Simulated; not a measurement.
# EuPS4Li2, r2SCAN: a self-consistent calculation at fixed positions

Program: an electronic-structure code (development build), plane waves with its own PAW datasets. The cell is a known structure type with other elements put in, at an estimated volume. It was generated, and needn't be a real material.

## Input

Lengths are in Å, energies in eV and positions fractional. Keys for the starting density, mixing and convergence are left out.

```yaml
crystal:
  lattice:
    - [-3.287594, 3.287594, 3.865926]
    - [3.287594, -3.287594, 3.865926]
    - [3.287594, 3.287594, -3.865926]
  atoms:
    - { symbol: Eu, position: [0.0, 0.0, 0.0] }
    - { symbol: P, position: [0.5, 0.5, 0.0] }
    - { symbol: S, position: [0.46722, 0.46722, 0.60724] }
    - { symbol: S, position: [0.53278, 0.14002, 0.0] }
    - { symbol: S, position: [0.85998, 0.85998, 0.39276] }
    - { symbol: S, position: [0.14002, 0.53278, 0.0] }
    - { symbol: Li, position: [0.75, 0.25, 0.5] }
    - { symbol: Li, position: [0.25, 0.75, 0.5] }
kpoints:
  mp_grid: { grid: [4, 4, 4], shift: [0.0, 0.0, 0.0] }
magnetization:
  spin_polarized: false
scf:
  occupations: { method: fermi_dirac, width: 0.1358 }
  lower_state_search: standard
hamiltonian:
  pseudopotentials: { kind: paw }
  xc: r2scan
basis:
  ecutwfc: 500
```

## Result

- Free energy: -13574.7569 eV per cell, -1696.8446 eV per atom (its zero depends on the PAW datasets)
- Energy extrapolated to zero smearing: -13574.5971 eV per cell
- Valence electrons: 52
- k-points at the start of the run: 36 (the crystal's symmetry wasn't imposed)
- Spin: not polarised

Electrons near each atom are the smooth valence density's integral over a sphere (radii in Å: Eu 1.40, P 1.39, S 1.32, Li 1.40). The spheres may overlap, only waves up to 11 Å⁻¹ are summed, and the values aren't ionic charges.

| Atom | Electrons |
|---|---|
| Eu 1 | 14.64 |
| P 2 | 4.73 |
| S 3 | 5.39 |
| S 4 | 5.39 |
| S 5 | 5.39 |
| S 6 | 5.39 |
| Li 7 | 2.79 |
| Li 8 | 2.79 |

Long-wave Fourier components of the smooth valence density, as its integral over the cell times exp(-iG·r), in electrons:

| h k l | d, Å | Re | Im |
|---|---|---|---|
| 0 1 0 | 5.009 | 6.88 | 0.00 |
| 0 1 -1 | 5.009 | 6.88 | 0.00 |
| 1 0 0 | 5.009 | 6.88 | 0.00 |
| 1 0 -1 | 5.009 | 6.88 | 0.00 |
| 1 -1 0 | 4.649 | 13.2 | 0.00 |
| 0 0 1 | 4.649 | 13.2 | 0.00 |
| 1 1 -1 | 3.866 | 2.87 | 0.00 |
| 1 -1 -1 | 3.288 | 6.57 | 0.00 |
| 1 -1 1 | 3.288 | 6.57 | 0.00 |
| 0 2 -1 | 2.973 | 14.4 | -8.27 |
| 1 1 0 | 2.973 | 14.4 | 8.27 |
| 1 1 -2 | 2.973 | 14.4 | 8.27 |
| 2 0 -1 | 2.973 | 14.4 | -8.27 |
| 1 -2 0 | 2.748 | 8.87 | -4.59 |

This state isn't known to be the ground state.
